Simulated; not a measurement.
# VNi2, HSE06: a self-consistent calculation at fixed positions

Program: an electronic-structure code (development build), plane waves with its own PAW datasets. The cell matches entry 1523674 of the Crystallography Open Database, at 1.016 times its volume per atom.

## Input

Lengths are in Å, energies in eV and positions fractional. Keys for the starting density, mixing and convergence are left out.

```yaml
crystal:
  lattice:
    - [0.0, 0.0, 3.567445]
    - [2.5723, 0.0, 0.0]
    - [1.28615, 3.840356, -1.783722]
  atoms:
    - { symbol: V, position: [0.0, 0.0, 0.0], spin: 2.0 }
    - { symbol: Ni, position: [0.334, 0.666, 0.668], spin: 2.0 }
    - { symbol: Ni, position: [0.666, 0.334, 0.332], spin: 2.0 }
kpoints:
  mp_grid: { grid: [6, 7, 5], shift: [0, 0, 0] }
magnetization:
  spin_polarized: true
scf:
  occupations: { method: fermi_dirac }
hamiltonian:
  pseudopotentials: { kind: paw }
  xc: hse06
basis:
  ecutwfc: 420
```

## Result

- Free energy: -14586.6120 eV per cell, -4862.2040 eV per atom (its zero depends on the PAW datasets)
- Energy extrapolated to zero smearing: -14586.5923 eV per cell
- Valence electrons: 49
- k-points at the start of the run: 106
- Spin: collinear
- Total spin moment of the cell: about 1.8 μB

Electrons near each atom are the smooth valence density's integral over a sphere (radii in Å: V 1.40, Ni 1.38). The spheres may overlap, only waves up to 11 Å⁻¹ are summed, and the values aren't ionic charges. The spin moments are the program's own, from other spheres that don't overlap.

| Atom | Electrons | Spin moment, μB |
|---|---|---|
| V 1 | 12.43 | 0.82 |
| Ni 2 | 18.03 | 0.51 |
| Ni 3 | 18.03 | 0.51 |

Long-wave Fourier components of the smooth valence density, as its integral over the cell times exp(-iG·r), in electrons:

| h k l | d, Å | Re | Im |
|---|---|---|---|
| 0 0 1 | 3.840 | -5.15 | 0.00 |
| 1 0 0 | 3.236 | -5.52 | 0.00 |
| 1 0 -1 | 3.236 | -5.52 | 0.00 |
| 0 1 0 | 2.439 | -5.36 | 0.00 |
| 0 1 1 | 2.439 | -5.36 | 0.00 |
| 1 1 0 | 2.087 | 27.6 | 0.00 |
| 1 -1 -1 | 2.087 | 27.6 | 0.00 |
| 1 0 1 | 2.080 | 27.5 | 0.00 |
| 1 0 -2 | 2.080 | 27.5 | 0.00 |
| 0 0 2 | 1.920 | -5.01 | 0.00 |
| 1 1 1 | 1.833 | -4.53 | 0.00 |
| 1 -1 0 | 1.833 | -4.54 | 0.00 |
| 1 1 -1 | 1.833 | -4.54 | 0.00 |
| 1 -1 -2 | 1.833 | -4.53 | 0.00 |

This state isn't known to be the ground state.
